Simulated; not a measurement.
# CrCsP2S7, PBE: a self-consistent calculation at fixed positions

Program: an electronic-structure code (development build), plane waves with its own PAW datasets. The cell is a known structure type with other elements put in, then strained and with its atoms displaced. It was generated, and needn't be a real material.

## Input

Lengths are in Å, energies in eV and positions fractional. Keys for the starting density, mixing and convergence are left out.

```yaml
crystal:
  lattice:
    - [4.312455, 4.850537, 0.127827]
    - [4.587808, -5.095146, -0.055676]
    - [0.862181, -0.144695, -6.373634]
  atoms:
    - { symbol: Cr, position: [0.504057, 0.506896, 0.982628] }
    - { symbol: Cs, position: [0.085801, 0.902881, 0.514005] }
    - { symbol: P, position: [0.022324, 0.368267, 0.888132] }
    - { symbol: P, position: [0.63526, 0.97115, 0.077815] }
    - { symbol: S, position: [0.831892, 0.488893, 0.763037] }
    - { symbol: S, position: [0.534726, 0.190009, 0.246584] }
    - { symbol: S, position: [0.536916, 0.850365, 0.839934] }
    - { symbol: S, position: [0.159675, 0.496517, 0.177242] }
    - { symbol: S, position: [0.2978, 0.368252, 0.720159] }
    - { symbol: S, position: [0.623343, 0.676804, 0.289089] }
    - { symbol: S, position: [0.996233, 0.028105, 0.974891] }
kpoints:
  mp_grid: { grid: [3, 3, 3], shift: [0.0, 0.5, 0.5] }
magnetization:
  spin_polarized: false
scf:
  occupations: { method: fermi_dirac }
  lower_state_search: "off"
hamiltonian:
  pseudopotentials: { kind: paw }
  xc: pbe
basis:
  ecutwfc: 420
```

## Result

- Free energy: -16876.3410 eV per cell, -1534.2128 eV per atom (its zero depends on the PAW datasets)
- Energy extrapolated to zero smearing: -16876.1787 eV per cell
- Valence electrons: 75
- k-points at the start of the run: 14
- Spin: not polarised

Electrons near each atom are the smooth valence density's integral over a sphere (radii in Å: Cr 1.40, Cs 1.40, P 1.39, S 1.32). The spheres may overlap, only waves up to 11 Å⁻¹ are summed, and the values aren't ionic charges.

| Atom | Electrons |
|---|---|
| Cr 1 | 13.18 |
| Cs 2 | 6.70 |
| P 3 | 5.65 |
| P 4 | 5.13 |
| S 5 | 5.82 |
| S 6 | 5.30 |
| S 7 | 5.57 |
| S 8 | 5.16 |
| S 9 | 5.44 |
| S 10 | 5.19 |
| S 11 | 5.23 |

Long-wave Fourier components of the smooth valence density, as its integral over the cell times exp(-iG·r), in electrons:

| h k l | d, Å | Re | Im |
|---|---|---|---|
| 0 1 0 | 6.764 | -11.8 | 1.21 |
| 1 0 0 | 6.437 | -10.1 | 0.30 |
| 0 0 1 | 6.377 | 20.3 | 3.09 |
| 1 -1 0 | 4.965 | 14.1 | 5.29 |
| 0 1 1 | 4.949 | -9.04 | -7.37 |
| 1 0 1 | 4.688 | -9.90 | 9.35 |
| 1 1 0 | 4.411 | 4.65 | -0.37 |
| 1 0 -1 | 4.387 | -12.8 | -0.96 |
| 0 1 -1 | 4.383 | -11.9 | 0.61 |
| 1 -1 -1 | 3.991 | 7.45 | 9.09 |
| 1 1 1 | 3.859 | 11.5 | -1.71 |
| 1 -1 1 | 3.847 | 6.36 | 12.6 |
| 1 1 -1 | 3.433 | -0.99 | -0.90 |
| 0 2 0 | 3.382 | 16.7 | 6.31 |

This state isn't known to be the ground state.
